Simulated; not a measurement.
# HoNi3, a composed functional: a self-consistent calculation at fixed positions

Program: an electronic-structure code (development build), plane waves with its own PAW datasets. The cell is a known structure type with other elements put in, at an estimated volume. It was generated, and needn't be a real material.

## Input

Lengths are in Å, energies in eV and positions fractional. Keys for the starting density, mixing and convergence are left out.

```yaml
crystal:
  lattice:
    - [3.783605, 0.0, 0.0]
    - [0.0, 3.783605, 0.0]
    - [0.0, 0.0, 3.783605]
  atoms:
    - { symbol: Ho, position: [0.0, 0.0, 0.0] }
    - { symbol: Ni, position: [0.0, 0.5, 0.5] }
    - { symbol: Ni, position: [0.5, 0.0, 0.5] }
    - { symbol: Ni, position: [0.5, 0.5, 0.0] }
kpoints:
  mp_grid: { grid: [5, 5, 5], shift: [0.0, 0.0, 0.0] }
magnetization:
  spin_polarized: false
scf:
  occupations: { method: fermi_dirac }
  lower_state_search: standard
hamiltonian:
  pseudopotentials: { kind: paw }
  xc: { exchange: r2scan, correlation: pbe }
basis:
  ecutwfc: 500
```

## Result

- Free energy: -28860.3932 eV per cell, -7215.0983 eV per atom (its zero depends on the PAW datasets)
- Energy extrapolated to zero smearing: -28860.1888 eV per cell
- Valence electrons: 75
- k-points at the start of the run: 63 (the crystal's symmetry wasn't imposed)
- Spin: not polarised

Electrons near each atom are the smooth valence density's integral over a sphere (radii in Å: Ho 1.40, Ni 1.38). The spheres may overlap, only waves up to 11 Å⁻¹ are summed, and the values aren't ionic charges.

| Atom | Electrons |
|---|---|
| Ho 1 | 19.35 |
| Ni 2 | 17.77 |
| Ni 3 | 17.77 |
| Ni 4 | 17.77 |

Long-wave Fourier components of the smooth valence density, as its integral over the cell times exp(-iG·r), in electrons:

| h k l | d, Å | Re | Im |
|---|---|---|---|
| 0 0 1 | 3.784 | 0.54 | 0.00 |
| 0 1 0 | 3.784 | 0.54 | 0.00 |
| 1 0 0 | 3.784 | 0.54 | 0.00 |
| 0 1 1 | 2.675 | -0.45 | 0.00 |
| 0 1 -1 | 2.675 | -0.45 | 0.00 |
| 1 0 1 | 2.675 | -0.45 | 0.00 |
| 1 0 -1 | 2.675 | -0.45 | 0.00 |
| 1 1 0 | 2.675 | -0.45 | 0.00 |
| 1 -1 0 | 2.675 | -0.45 | 0.00 |
| 1 1 1 | 2.184 | 43.9 | 0.00 |
| 1 1 -1 | 2.184 | 43.9 | 0.00 |
| 1 -1 1 | 2.184 | 43.9 | 0.00 |
| 1 -1 -1 | 2.184 | 43.9 | 0.00 |
| 0 0 2 | 1.892 | 38.7 | 0.00 |

This state isn't known to be the ground state.
